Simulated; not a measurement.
# Gd2Fe4, a composed functional: a self-consistent calculation at fixed positions

Program: an electronic-structure code (development build), plane waves with its own PAW datasets. The cell is disordered. It was generated, and needn't be a real material.

## Input

Lengths are in Å, energies in eV and positions fractional. Keys for the starting density, mixing and convergence are left out.

```yaml
crystal:
  lattice:
    - [4.326099, -1.657333, 0.032065]
    - [0.599034, 4.904676, 0.669159]
    - [0.25266, 0.966166, 5.172951]
  atoms:
    - { symbol: Gd, position: [0.58399, 0.462677, 0.065441] }
    - { symbol: Gd, position: [0.27145, 0.922172, 0.737999] }
    - { symbol: Fe, position: [0.036485, 0.280573, 0.33719] }
    - { symbol: Fe, position: [0.833637, 0.548669, 0.563104] }
    - { symbol: Fe, position: [0.306591, 0.771396, 0.286823] }
    - { symbol: Fe, position: [0.820286, 0.082239, 0.920769] }
kpoints:
  mp_grid: { grid: [4, 4, 4], shift: [0.5, 0.5, 0.0] }
magnetization:
  spin_polarized: false
scf:
  occupations: { method: cold, width: 0.0133 }
  lower_state_search: "off"
hamiltonian:
  pseudopotentials: { kind: paw }
  xc: { exchange: { slater: 0.25, rpbe: 0.75 }, correlation: pbe }
basis:
  ecutwfc: 420
```

## Result

- Free energy: -36369.9827 eV per cell, -6061.6638 eV per atom (its zero depends on the PAW datasets)
- Energy extrapolated to zero smearing: -36369.9827 eV per cell
- Valence electrons: 100
- k-points at the start of the run: 32
- Spin: not polarised

Electrons near each atom are the smooth valence density's integral over a sphere (radii in Å: Gd 1.40, Fe 1.40). The spheres may overlap, only waves up to 11 Å⁻¹ are summed, and the values aren't ionic charges.

| Atom | Electrons |
|---|---|
| Gd 1 | 16.10 |
| Gd 2 | 16.09 |
| Fe 3 | 15.61 |
| Fe 4 | 15.56 |
| Fe 5 | 15.57 |
| Fe 6 | 15.55 |

Long-wave Fourier components of the smooth valence density, as the integral over the cell of the density times exp(-iG·r), in electrons:

| h k l | d, Å | Re | Im |
|---|---|---|---|
| 0 0 1 | 4.984 | 0.99 | -4.92 |
| 0 1 0 | 4.581 | -3.18 | 0.78 |
| 1 0 0 | 4.489 | 7.48 | 1.54 |
| 0 1 1 | 4.098 | 6.01 | 8.83 |
| 1 -1 0 | 3.695 | -14.0 | -2.71 |
| 1 0 1 | 3.453 | -24.7 | 11.7 |
| 1 -1 -1 | 3.312 | -5.63 | 8.35 |
| 1 0 -1 | 3.229 | -5.86 | 8.69 |
| 0 1 -1 | 2.932 | 12.4 | -21.4 |
| 1 1 0 | 2.871 | 19.3 | -28.8 |
| 1 1 1 | 2.804 | 18.3 | 11.9 |
| 1 -1 1 | 2.713 | 25.9 | 7.60 |
| 0 1 2 | 2.566 | -6.14 | 7.93 |
| 0 0 2 | 2.492 | -3.74 | 6.98 |

This state isn't known to be the ground state. Spin polarisation was switched off, and a magnetic state may lie much lower.
